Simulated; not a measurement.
# HfCo2Sn, a composed functional: a self-consistent calculation at fixed positions

Program: an electronic-structure code (development build), plane waves with its own PAW datasets. The cell is strained, with displaced atoms. It was generated, and needn't be a real material.

## Input

Lengths are in Å, energies in eV and positions fractional. Keys for the starting density, mixing and convergence are left out.

```yaml
crystal:
  lattice:
    - [0.031784, 3.086715, 3.102568]
    - [3.110074, -0.001837, 3.136189]
    - [3.098364, 3.108626, 0.009873]
  atoms:
    - { symbol: Hf, position: [0.101779, 0.87005, 0.985012], spin: 0.0 }
    - { symbol: Co, position: [0.312065, 0.190669, 0.231936], spin: 3.0 }
    - { symbol: Co, position: [0.73851, 0.688385, 0.866407], spin: 3.0 }
    - { symbol: Sn, position: [0.51371, 0.414562, 0.568564], spin: 0.0 }
kpoints:
  mp_grid: { grid: [5, 5, 5], shift: [0, 0, 0] }
magnetization:
  spin_polarized: true
scf:
  occupations: { method: fermi_dirac, width: 0.0415 }
hamiltonian:
  pseudopotentials: { kind: paw }
  xc:
    exchange: pbe
    correlation: pbe
    exx: { coeff: 0.146, omega: 0.151 }
basis:
  ecutwfc: 420
```

## Result

- Free energy: -31997.8118 eV per cell, -7999.4529 eV per atom (its zero depends on the PAW datasets)
- Energy extrapolated to zero smearing: -31997.8099 eV per cell
- Valence electrons: 74
- k-points at the start of the run: 63
- Spin: collinear
- Total spin moment of the cell: about 2.0 μB

Electrons near each atom are the smooth valence density's integral over a sphere (radii in Å: Hf 1.40, Co 1.39, Sn 1.40). The spheres may overlap, only waves up to 11 Å⁻¹ are summed, and the values aren't ionic charges. The spin moments are the program's own, from other spheres that don't overlap.

| Atom | Electrons | Spin moment, μB |
|---|---|---|
| Hf 1 | 24.34 | -0.11 |
| Co 2 | 17.02 | 1.27 |
| Co 3 | 17.13 | 1.15 |
| Sn 4 | 12.65 | 0.00 |

Long-wave Fourier components of the smooth valence density, as the integral over the cell of the density times exp(-iG·r), in electrons:

| h k l | d, Å | Re | Im |
|---|---|---|---|
| 0 1 0 | 3.598 | 4.96 | 9.25 |
| 1 1 1 | 3.595 | 4.20 | 5.46 |
| 0 0 1 | 3.580 | 21.5 | 2.34 |
| 1 0 0 | 3.546 | -0.10 | -9.69 |
| 1 1 0 | 3.114 | 0.68 | 1.32 |
| 1 0 1 | 3.099 | -0.07 | -2.00 |
| 0 1 1 | 3.088 | -4.29 | 13.3 |
| 1 2 1 | 2.208 | 30.9 | 20.9 |
| 0 1 -1 | 2.205 | 28.0 | 25.8 |
| 1 1 2 | 2.195 | 33.5 | -4.11 |
| 2 1 1 | 2.188 | 38.2 | -10.2 |
| 1 -1 0 | 2.180 | 23.5 | -26.8 |
| 1 0 -1 | 2.178 | 31.4 | -4.50 |
| 1 2 0 | 1.886 | 7.21 | 7.93 |

This state isn't known to be the ground state.
